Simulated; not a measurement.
# Pr4Sb4, PBEsol: a self-consistent calculation at fixed positions

Program: an electronic-structure code (development build), plane waves with its own PAW datasets. The cell is disordered. It was generated, and needn't be a real material.

## Input

Lengths are in Å, energies in eV and positions fractional. Keys for the starting density, mixing and convergence are left out.

```yaml
crystal:
  lattice:
    - [6.899575, -1.032, -0.652133]
    - [0.946684, 5.965183, -0.272335]
    - [-0.021562, -0.363981, 7.101665]
  atoms:
    - { symbol: Pr, position: [0.205821, 0.028676, 0.287289] }
    - { symbol: Pr, position: [0.640356, 0.68817, 0.396502] }
    - { symbol: Pr, position: [0.078305, 0.799186, 0.728184] }
    - { symbol: Pr, position: [0.460899, 0.221804, 0.760282] }
    - { symbol: Sb, position: [0.035971, 0.359249, 0.965051] }
    - { symbol: Sb, position: [0.686552, 0.687388, 0.933812] }
    - { symbol: Sb, position: [0.745552, 0.129583, 0.149081] }
    - { symbol: Sb, position: [0.868649, 0.245573, 0.55433] }
kpoints:
  mp_grid: { grid: [3, 3, 3], shift: [0.5, 0.5, 0.0] }
magnetization:
  spin_polarized: false
scf:
  occupations: { method: cold, width: 0.2207 }
  lower_state_search: "off"
hamiltonian:
  pseudopotentials: { kind: paw }
  xc: pbesol
basis:
  ecutwfc: 420
```

## Result

- Free energy: -52996.3075 eV per cell, -6624.5384 eV per atom (its zero depends on the PAW datasets)
- Energy extrapolated to zero smearing: -52995.9868 eV per cell
- Valence electrons: 112
- k-points at the start of the run: 14
- Spin: not polarised

Electrons near each atom are the smooth valence density's integral over a sphere (radii in Å: Pr 1.40, Sb 1.40). The spheres may overlap, only waves up to 11 Å⁻¹ are summed, and the values aren't ionic charges.

| Atom | Electrons |
|---|---|
| Pr 1 | 10.36 |
| Pr 2 | 10.34 |
| Pr 3 | 10.36 |
| Pr 4 | 10.35 |
| Sb 5 | 13.09 |
| Sb 6 | 13.08 |
| Sb 7 | 13.11 |
| Sb 8 | 13.11 |

Long-wave Fourier components of the smooth valence density, as its integral over the cell times exp(-iG·r), in electrons:

| h k l | d, Å | Re | Im |
|---|---|---|---|
| 0 0 1 | 7.051 | 8.70 | 6.53 |
| 1 0 0 | 6.979 | 11.7 | 22.8 |
| 0 1 0 | 6.018 | 7.17 | -13.1 |
| 1 0 -1 | 5.193 | -3.51 | -0.70 |
| 0 1 -1 | 4.809 | -5.06 | 11.3 |
| 1 0 1 | 4.756 | 6.48 | 6.97 |
| 1 1 0 | 4.568 | -1.05 | -17.2 |
| 1 -1 0 | 4.547 | 0.57 | 4.14 |
| 0 1 1 | 4.376 | -8.22 | -12.1 |
| 1 1 -1 | 4.083 | -5.92 | 9.39 |
| 1 -1 1 | 3.848 | 12.2 | 5.66 |
| 1 -1 -1 | 3.796 | -9.08 | 8.04 |
| 1 1 1 | 3.626 | -25.1 | -0.16 |
| 0 0 2 | 3.526 | 3.26 | 4.41 |

This state isn't known to be the ground state.
